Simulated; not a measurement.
# Ce2O2Br2, PBE +U: a self-consistent calculation at fixed positions

Program: an electronic-structure code (development build), plane waves with its own PAW datasets. The cell is a known structure type with other elements put in, at an estimated volume. It was generated, and needn't be a real material.

## Input

Lengths are in Å, energies in eV and positions fractional. Keys for the starting density, mixing and convergence are left out.

```yaml
crystal:
  lattice:
    - [4.180231, 0.0, 0.0]
    - [0.0, 4.180231, 0.0]
    - [0.0, 0.0, 7.868853]
  atoms:
    - { symbol: Ce, position: [0.0, 0.5, 0.16], spin: 1.0 }
    - { symbol: Ce, position: [0.5, 0.0, 0.84], spin: 1.0 }
    - { symbol: O, position: [0.0, 0.0, 0.0] }
    - { symbol: O, position: [0.5, 0.5, 0.0] }
    - { symbol: Br, position: [0.0, 0.5, 0.64] }
    - { symbol: Br, position: [0.5, 0.0, 0.36] }
kpoints:
  mp_grid: { grid: [4, 4, 3], shift: [0.5, 0.5, 0.0] }
magnetization:
  spin_polarized: true
scf:
  occupations: { method: fermi_dirac }
hamiltonian:
  pseudopotentials: { kind: paw }
  xc: pbe
  hubbard:
    sites: [{ species: Ce, l: f, u_eff: 7.3 }]
    projectors: all-electron-ortho-atomic
basis:
  ecutwfc: 420
```

## Result

- Free energy: -19862.8963 eV per cell, -3310.4827 eV per atom (its zero depends on the PAW datasets)
- Energy extrapolated to zero smearing: -19862.8963 eV per cell
- Valence electrons: 50
- k-points at the start of the run: 24 (the crystal's symmetry wasn't imposed)
- Spin: collinear
- Total spin moment of the cell: about 2.0 μB

Electrons near each atom are the smooth valence density's integral over a sphere (radii in Å: Ce 1.40, O 0.95, Br 1.40). The spheres may overlap, only waves up to 11 Å⁻¹ are summed, and the values aren't ionic charges. The spin moments are the program's own, from other spheres that don't overlap.

| Atom | Electrons | Spin moment, μB |
|---|---|---|
| Ce 1 | 9.21 | 0.94 |
| Ce 2 | 9.21 | 0.94 |
| O 3 | 5.67 | -0.01 |
| O 4 | 5.67 | -0.01 |
| Br 5 | 6.10 | -0.01 |
| Br 6 | 6.10 | -0.01 |

Long-wave Fourier components of the smooth valence density, as its integral over the cell times exp(-iG·r), in electrons:

| h k l | d, Å | Re | Im |
|---|---|---|---|
| 0 0 1 | 7.869 | 14.6 | 0.00 |
| 0 0 2 | 3.934 | 3.37 | 0.00 |
| 0 1 1 | 3.692 | 0.00 | 4.14 |
| 0 1 -1 | 3.692 | 0.00 | -4.14 |
| 1 0 1 | 3.692 | 0.00 | -4.15 |
| 1 0 -1 | 3.692 | 0.00 | 4.15 |
| 1 1 0 | 2.956 | -5.47 | 0.00 |
| 1 -1 0 | 2.956 | -5.47 | 0.00 |
| 0 1 2 | 2.865 | 0.00 | 12.9 |
| 0 1 -2 | 2.865 | 0.00 | -12.9 |
| 1 0 2 | 2.865 | 0.00 | -12.9 |
| 1 0 -2 | 2.865 | 0.00 | 12.9 |
| 1 1 1 | 2.767 | 7.44 | 0.00 |
| 1 1 -1 | 2.767 | 7.44 | 0.00 |

This state isn't known to be the ground state. An open f shell has many self-consistent states, and a run often ends in a higher one.
